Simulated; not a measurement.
# AlH3, B3LYP: a self-consistent calculation at fixed positions

Program: an electronic-structure code (development build), plane waves with its own PAW datasets. The system is an isolated atom, molecule or cluster in a periodic box.

## Input

Lengths are in Å, energies in eV and positions fractional. Keys for the starting density, mixing and convergence are left out.

```yaml
crystal:
  lattice:
    - [12.403775, 0.0, 0.0]
    - [0.0, 13.518456, 0.0]
    - [0.0, 0.0, 13.543194]
  atoms:
    - { symbol: Al, position: [0.497614963, 0.524286044, 0.506464022] }
    - { symbol: H, position: [0.451179423, 0.57482324, 0.41322069] }
    - { symbol: H, position: [0.548820577, 0.586023143, 0.58677931] }
    - { symbol: H, position: [0.497681944, 0.413976857, 0.511636472] }
kpoints:
  mp_grid: { grid: [1, 1, 1], shift: [0, 0, 0] }
magnetization:
  spin_polarized: false
scf:
  occupations: { method: fermi_dirac }
hamiltonian:
  pseudopotentials: { kind: paw }
  xc: b3lyp
basis:
  ecutwfc: 420
```

## Result

- Free energy: -588.5219 eV per cell, -147.1305 eV per atom (its zero depends on the PAW datasets)
- Valence electrons: 6
- k-points at the start of the run: 1
- Spin: not polarised

Electrons near each atom are the smooth valence density's integral over a sphere (radii in Å: Al 1.40, H 0.66). The spheres may overlap, only waves up to 11 Å⁻¹ are summed, and the values aren't ionic charges.

| Atom | Electrons |
|---|---|
| Al 1 | 2.49 |
| H 2 | 0.71 |
| H 3 | 0.73 |
| H 4 | 0.73 |

Long-wave Fourier components of the smooth valence density, as its integral over the cell times exp(-iG·r), in electrons:

| h k l | d, Å | Re | Im |
|---|---|---|---|
| 0 0 1 | 13.543 | -5.39 | 0.17 |
| 0 1 0 | 13.518 | -5.23 | 0.87 |
| 1 0 0 | 12.404 | -5.62 | -0.05 |
| 0 1 1 | 9.568 | 4.70 | -0.80 |
| 0 1 -1 | 9.568 | 4.70 | -0.54 |
| 1 0 1 | 9.147 | 4.64 | -0.12 |
| 1 0 -1 | 9.147 | 5.46 | 0.21 |
| 1 1 0 | 9.139 | 4.87 | -0.72 |
| 1 -1 0 | 9.139 | 4.93 | 0.83 |
| 1 1 1 | 7.576 | -4.03 | 0.48 |
| 1 1 -1 | 7.576 | -4.73 | 0.60 |
| 1 -1 1 | 7.576 | -4.08 | -0.34 |
| 1 -1 -1 | 7.576 | -4.78 | -0.94 |
| 0 0 2 | 6.772 | 3.84 | -0.29 |

This state isn't known to be the ground state.
